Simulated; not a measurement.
# SbCl6Rb2, PBE: a self-consistent calculation at fixed positions

Program: an electronic-structure code (development build), plane waves with its own PAW datasets. The cell is strained, with displaced atoms. It was generated, and needn't be a real material.

## Input

Lengths are in Å, energies in eV and positions fractional. Keys for the starting density, mixing and convergence are left out.

```yaml
crystal:
  lattice:
    - [0.029681, 4.988063, 5.093691]
    - [4.994015, -0.095914, 5.219286]
    - [4.884446, 5.004089, 0.013655]
  atoms:
    - { symbol: Sb, position: [0.997435, 0.999756, 0.996443] }
    - { symbol: Cl, position: [0.761899, 0.237068, 0.229916] }
    - { symbol: Cl, position: [0.244151, 0.746307, 0.239731] }
    - { symbol: Cl, position: [0.250994, 0.756996, 0.74527] }
    - { symbol: Cl, position: [0.759884, 0.25288, 0.760439] }
    - { symbol: Cl, position: [0.240724, 0.245463, 0.753839] }
    - { symbol: Cl, position: [0.759299, 0.761659, 0.240166] }
    - { symbol: Rb, position: [0.248643, 0.245897, 0.253598] }
    - { symbol: Rb, position: [0.744988, 0.764682, 0.745514] }
kpoints:
  mp_grid: { grid: [3, 3, 3], shift: [0.5, 0.0, 0.0] }
magnetization:
  spin_polarized: false
scf:
  occupations: { method: fermi_dirac }
  lower_state_search: "off"
hamiltonian:
  pseudopotentials: { kind: paw }
  xc: pbe
basis:
  ecutwfc: 420
```

## Result

- Free energy: -19507.7700 eV per cell, -2167.5300 eV per atom (its zero depends on the PAW datasets)
- Energy extrapolated to zero smearing: -19507.7252 eV per cell
- Valence electrons: 75
- k-points at the start of the run: 14
- Spin: not polarised

Electrons near each atom are the smooth valence density's integral over a sphere (radii in Å: Sb 1.40, Cl 1.28, Rb 1.40). The spheres may overlap, only waves up to 11 Å⁻¹ are summed, and the values aren't ionic charges.

| Atom | Electrons |
|---|---|
| Sb 1 | 13.23 |
| Cl 2 | 6.29 |
| Cl 3 | 6.23 |
| Cl 4 | 6.24 |
| Cl 5 | 6.26 |
| Cl 6 | 6.22 |
| Cl 7 | 6.24 |
| Rb 8 | 7.44 |
| Rb 9 | 7.44 |

Long-wave Fourier components of the smooth valence density, as its integral over the cell times exp(-iG·r), in electrons:

| h k l | d, Å | Re | Im |
|---|---|---|---|
| 0 1 0 | 5.943 | 14.5 | 0.02 |
| 1 1 1 | 5.795 | 15.4 | 0.51 |
| 0 0 1 | 5.771 | 13.9 | 0.36 |
| 1 0 0 | 5.752 | 13.9 | 0.10 |
| 1 1 0 | 5.147 | 9.99 | 0.28 |
| 1 0 1 | 5.043 | 9.97 | 0.93 |
| 0 1 1 | 4.923 | 9.94 | -0.39 |
| 0 1 -1 | 3.642 | 11.3 | -0.76 |
| 1 2 1 | 3.607 | 11.4 | -0.52 |
| 2 1 1 | 3.564 | 11.4 | 1.01 |
| 1 -1 0 | 3.550 | 11.2 | 1.51 |
| 1 0 -1 | 3.510 | 11.3 | 1.17 |
| 1 1 2 | 3.495 | 11.4 | -0.37 |
| 1 2 0 | 3.133 | 6.93 | 0.28 |

This state isn't known to be the ground state.
